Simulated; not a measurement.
# Co2C2O6, PBE +U: a self-consistent calculation at fixed positions

Program: an electronic-structure code (development build), plane waves with its own PAW datasets. The cell matches entry 9007713 of the Crystallography Open Database, at 0.973 times its volume per atom.

## Input

Lengths are in Å, energies in eV and positions fractional. Keys for the starting density, mixing and convergence are left out.

```yaml
crystal:
  lattice:
    - [2.30947482, 1.33338013, 4.94182431]
    - [-2.30947482, 1.33338013, 4.94182431]
    - [0.0, -2.66675035, 4.94182431]
  atoms:
    - { symbol: Co, position: [0.0, 0.0, 0.0] }
    - { symbol: Co, position: [0.5, 0.5, 0.5] }
    - { symbol: C, position: [0.25, 0.25, 0.25] }
    - { symbol: C, position: [0.75, 0.75, 0.75] }
    - { symbol: O, position: [0.9734, 0.25, 0.5266] }
    - { symbol: O, position: [0.5266, 0.9734, 0.25] }
    - { symbol: O, position: [0.25, 0.5266, 0.9734] }
    - { symbol: O, position: [0.0266, 0.75, 0.4734] }
    - { symbol: O, position: [0.4734, 0.0266, 0.75] }
    - { symbol: O, position: [0.75, 0.4734, 0.0266] }
  symmetry: { detect: false, time_reversal: true }
kpoints:
  mp_grid: { grid: [5, 5, 5], shift: [0.5, 0.5, 0.5] }
magnetization:
  spin_polarized: true
scf:
  occupations: { method: fermi_dirac }
  lower_state_search: "off"
hamiltonian:
  pseudopotentials: { kind: paw }
  xc: pbe
  hubbard:
    projectors: all-electron-ortho-atomic
    sites: [{ species: Co, l: d, u_eff: 1.74 }]
basis:
  ecutwfc: 420
```

## Result

- Free energy: -14154.1087 eV per cell, -1415.4109 eV per atom (its zero depends on the PAW datasets)
- Energy extrapolated to zero smearing: -14154.1086 eV per cell
- Valence electrons: 78
- k-points at the start of the run: 63
- Spin: collinear
- Total spin moment of the cell: about 0.0 μB

Electrons near each atom are the smooth valence density's integral over a sphere (radii in Å: Co 1.39, C 1.06, O 0.95). The spheres may overlap, only waves up to 11 Å⁻¹ are summed, and the values aren't ionic charges. The spin moments are the program's own, from other spheres that don't overlap.

| Atom | Electrons | Spin moment, μB |
|---|---|---|
| Co 1 | 16.41 | -2.53 |
| Co 2 | 16.41 | 2.53 |
| C 3 | 6.06 | 0.00 |
| C 4 | 6.06 | 0.00 |
| O 5 | 6.02 | 0.00 |
| O 6 | 6.02 | 0.00 |
| O 7 | 6.02 | 0.00 |
| O 8 | 6.02 | 0.00 |
| O 9 | 6.02 | 0.00 |
| O 10 | 6.02 | 0.00 |

Long-wave Fourier components of the smooth valence density, as its integral over the cell times exp(-iG·r), in electrons:

| h k l | d, Å | Re | Im |
|---|---|---|---|
| 1 1 0 | 3.520 | 15.5 | 0.00 |
| 1 0 1 | 3.520 | 15.5 | 0.00 |
| 0 1 1 | 3.520 | 15.5 | 0.00 |
| 2 1 1 | 2.719 | 32.8 | 0.00 |
| 1 2 1 | 2.719 | 32.8 | 0.00 |
| 1 1 2 | 2.719 | 32.8 | 0.00 |
| 2 2 2 | 2.471 | -3.87 | 0.00 |
| 1 0 -1 | 2.309 | 14.9 | 0.00 |
| 0 1 -1 | 2.309 | 14.9 | 0.00 |
| 1 -1 0 | 2.309 | 14.9 | 0.00 |
| 2 1 0 | 2.092 | 14.8 | 0.00 |
| 1 2 0 | 2.092 | -14.8 | 0.00 |
| 0 1 2 | 2.092 | -14.8 | 0.00 |
| 1 0 2 | 2.092 | 14.8 | 0.00 |

This state isn't known to be the ground state.
